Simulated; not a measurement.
# CuSn2Te4, a composed functional: a self-consistent calculation at fixed positions

Program: an electronic-structure code (development build), plane waves with its own PAW datasets. The cell is a known structure type with other elements put in, at an estimated volume. It was generated, and needn't be a real material.

## Input

Lengths are in Å, energies in eV and positions fractional. Keys for the starting density, mixing and convergence are left out.

```yaml
crystal:
  lattice:
    - [0.0, 6.09114702, 0.0]
    - [6.09114702, 0.0, 0.0]
    - [3.04557401, 3.04557401, -6.0867294]
  atoms:
    - { symbol: Cu, position: [0.0, 0.0, 0.0] }
    - { symbol: Sn, position: [0.5, 0.5, 0.0] }
    - { symbol: Sn, position: [0.75, 0.25, 0.5] }
    - { symbol: Te, position: [0.37, 0.39, 0.74] }
    - { symbol: Te, position: [0.61, 0.11, 0.26] }
    - { symbol: Te, position: [0.89, 0.87, 0.74] }
    - { symbol: Te, position: [0.13, 0.63, 0.26] }
kpoints:
  mp_grid: { grid: [4, 4, 3], shift: [0.0, 0.0, 0.0] }
magnetization:
  spin_polarized: false
scf:
  occupations: { method: fermi_dirac }
  lower_state_search: "off"
hamiltonian:
  pseudopotentials: { kind: paw }
  xc: { exchange: r2scan, correlation: pbe }
basis:
  ecutwfc: 500
```

## Result

- Free energy: -46684.4759 eV per cell, -6669.2108 eV per atom (its zero depends on the PAW datasets)
- Energy extrapolated to zero smearing: -46684.4087 eV per cell
- Valence electrons: 111
- k-points at the start of the run: 26
- Spin: not polarised

Electrons near each atom are the smooth valence density's integral over a sphere (radii in Å: Cu 1.40, Sn 1.40, Te 1.40). The spheres may overlap, only waves up to 11 Å⁻¹ are summed, and the values aren't ionic charges.

| Atom | Electrons |
|---|---|
| Cu 1 | 18.35 |
| Sn 2 | 12.37 |
| Sn 3 | 12.36 |
| Te 4 | 14.23 |
| Te 5 | 14.23 |
| Te 6 | 14.23 |
| Te 7 | 14.23 |

Long-wave Fourier components of the smooth valence density, as its integral over the cell times exp(-iG·r), in electrons:

| h k l | d, Å | Re | Im |
|---|---|---|---|
| 0 0 1 | 6.087 | 14.2 | 0.00 |
| 0 1 0 | 5.447 | 5.96 | -8.93 |
| 0 1 1 | 5.447 | 5.96 | 8.92 |
| 1 0 0 | 5.447 | 5.96 | 8.93 |
| 1 0 1 | 5.447 | 5.96 | -8.92 |
| 1 -1 0 | 4.307 | 16.3 | 0.00 |
| 1 1 1 | 4.307 | 16.3 | 0.00 |
| 1 1 2 | 3.516 | 33.9 | -42.4 |
| 1 -1 1 | 3.516 | 33.9 | 42.4 |
| 1 -1 -1 | 3.516 | 33.9 | -42.4 |
| 1 1 0 | 3.516 | 33.9 | 42.4 |
| 0 1 2 | 3.377 | 6.49 | -10.4 |
| 1 0 2 | 3.377 | 6.49 | 10.4 |
| 0 1 -1 | 3.377 | 6.49 | 10.4 |

This state isn't known to be the ground state.
